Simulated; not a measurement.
# C2Cl4Pb, PBE with spin-orbit coupling: a self-consistent calculation at fixed positions

Program: an electronic-structure code (development build), plane waves with its own PAW datasets. The cell is a crystal's, with a point defect. It was generated, and needn't be a real material.

## Input

Lengths are in Å, energies in eV and positions fractional. Keys for the starting density, mixing and convergence are left out.

```yaml
crystal:
  lattice:
    - [3.282473, 3.109482, -0.134318]
    - [3.301978, -3.131232, 0.004759]
    - [0.179261, 0.214584, -9.217417]
  atoms:
    - { symbol: C, position: [0.985369, 0.970966, 0.994525] }
    - { symbol: C, position: [0.506323, 0.494526, 0.486831] }
    - { symbol: Cl, position: [0.201201, 0.818693, 0.883846] }
    - { symbol: Cl, position: [0.261935, 0.761561, 0.378556] }
    - { symbol: Cl, position: [0.787437, 0.215512, 0.131846] }
    - { symbol: Cl, position: [0.692637, 0.262613, 0.61051] }
    - { symbol: Pb, position: [0.013525, 0.228843, 0.399563] }
kpoints:
  mp_grid: { grid: [4, 4, 2], shift: [0.0, 0.0, 0.5] }
magnetization:
  noncollinear: true
  spin_orbit: true
scf:
  occupations: { method: gaussian, width: 0.2047 }
hamiltonian:
  pseudopotentials: { kind: paw_fr }
  xc: pbe
basis:
  ecutwfc: 420
```

## Result

- Free energy: -16753.0260 eV per cell, -2393.2894 eV per atom (its zero depends on the PAW datasets)
- Energy extrapolated to zero smearing: -16752.9349 eV per cell
- Valence electrons: 50
- k-points at the start of the run: 16
- Spin: spinor wavefunctions, with every site's spin moment under 0.01 μB

Electrons near each atom are the smooth valence density's integral over a sphere (radii in Å: C 1.06, Cl 1.28, Pb 1.40). The spheres may overlap, only waves up to 11 Å⁻¹ are summed, and the values aren't ionic charges.

| Atom | Electrons |
|---|---|
| C 1 | 4.06 |
| C 2 | 3.62 |
| Cl 3 | 6.63 |
| Cl 4 | 6.46 |
| Cl 5 | 6.21 |
| Cl 6 | 6.49 |
| Pb 7 | 12.24 |

Long-wave Fourier components of the smooth valence density, as its integral over the cell times exp(-iG·r), in electrons:

| h k l | d, Å | Re | Im |
|---|---|---|---|
| 0 0 1 | 9.205 | -10.9 | -8.62 |
| 0 0 2 | 4.603 | 10.6 | 10.7 |
| 0 1 0 | 4.544 | 4.43 | -9.98 |
| 1 0 0 | 4.509 | 10.6 | -0.53 |
| 1 0 1 | 4.149 | 1.12 | -5.35 |
| 0 1 -1 | 4.085 | 12.4 | 8.95 |
| 0 1 1 | 4.065 | 1.47 | 8.37 |
| 1 0 -1 | 3.956 | 1.67 | 6.64 |
| 1 0 2 | 3.322 | 17.8 | 8.75 |
| 1 1 0 | 3.290 | 20.2 | -7.52 |
| 0 1 -2 | 3.244 | 7.20 | -3.89 |
| 0 1 2 | 3.224 | -6.64 | 0.27 |
| 1 1 1 | 3.138 | -6.12 | 5.38 |
| 1 0 -2 | 3.128 | -12.4 | -8.46 |

A later search on this cell and these settings reached a state 82 meV per atom lower, so the state above isn't the ground state.
